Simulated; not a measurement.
# K2Zn2Sb2, r2SCAN: a self-consistent calculation at fixed positions

Program: an electronic-structure code (development build), plane waves with its own PAW datasets. The cell is disordered. It was generated, and needn't be a real material.

## Input

Lengths are in Å, energies in eV and positions fractional. Keys for the starting density, mixing and convergence are left out.

```yaml
crystal:
  lattice:
    - [5.593306, 0.786837, -0.643621]
    - [-0.628811, 6.379335, 0.212202]
    - [-0.206268, 0.353955, 5.600609]
  atoms:
    - { symbol: K, position: [0.587553, 0.775783, 0.534626] }
    - { symbol: K, position: [0.171509, 0.546966, 0.942678] }
    - { symbol: Zn, position: [0.712282, 0.360009, 0.146025] }
    - { symbol: Zn, position: [0.45265, 0.282776, 0.522521] }
    - { symbol: Sb, position: [0.984184, 0.967859, 0.202163] }
    - { symbol: Sb, position: [0.411683, 0.042376, 0.975158] }
kpoints:
  mp_grid: { grid: [3, 3, 3], shift: [0.5, 0.5, 0.5] }
magnetization:
  spin_polarized: false
scf:
  occupations: { method: fermi_dirac }
  lower_state_search: "off"
hamiltonian:
  pseudopotentials: { kind: paw }
  xc: r2scan
basis:
  ecutwfc: 500
```

## Result

- Free energy: -22734.3428 eV per cell, -3789.0571 eV per atom (its zero depends on the PAW datasets)
- Energy extrapolated to zero smearing: -22734.3063 eV per cell
- Valence electrons: 72
- k-points at the start of the run: 14
- Spin: not polarised

Electrons near each atom are the smooth valence density's integral over a sphere (radii in Å: K 1.40, Zn 1.40, Sb 1.40). The spheres may overlap, only waves up to 11 Å⁻¹ are summed, and the values aren't ionic charges.

| Atom | Electrons |
|---|---|
| K 1 | 7.86 |
| K 2 | 7.86 |
| Zn 3 | 11.03 |
| Zn 4 | 10.96 |
| Sb 5 | 13.02 |
| Sb 6 | 13.06 |

Long-wave Fourier components of the smooth valence density, as the integral over the cell of the density times exp(-iG·r), in electrons:

| h k l | d, Å | Re | Im |
|---|---|---|---|
| 0 1 0 | 6.373 | 10.3 | -10.3 |
| 1 0 0 | 5.621 | -13.6 | -0.74 |
| 0 0 1 | 5.529 | 11.9 | -13.0 |
| 0 1 1 | 4.414 | 1.38 | -7.83 |
| 1 1 0 | 4.329 | 2.53 | 7.00 |
| 1 0 -1 | 4.262 | -1.40 | 6.41 |
| 1 -1 0 | 4.111 | 0.38 | -15.3 |
| 0 1 -1 | 3.974 | 9.11 | 4.03 |
| 1 0 1 | 3.684 | 20.0 | -15.6 |
| 1 -1 -1 | 3.614 | -10.4 | 1.16 |
| 1 1 -1 | 3.476 | 3.80 | 14.4 |
| 1 1 1 | 3.345 | -0.54 | -21.7 |
| 0 2 0 | 3.187 | 6.26 | 9.86 |
| 1 -1 1 | 3.054 | -22.5 | -10.5 |

This state isn't known to be the ground state.
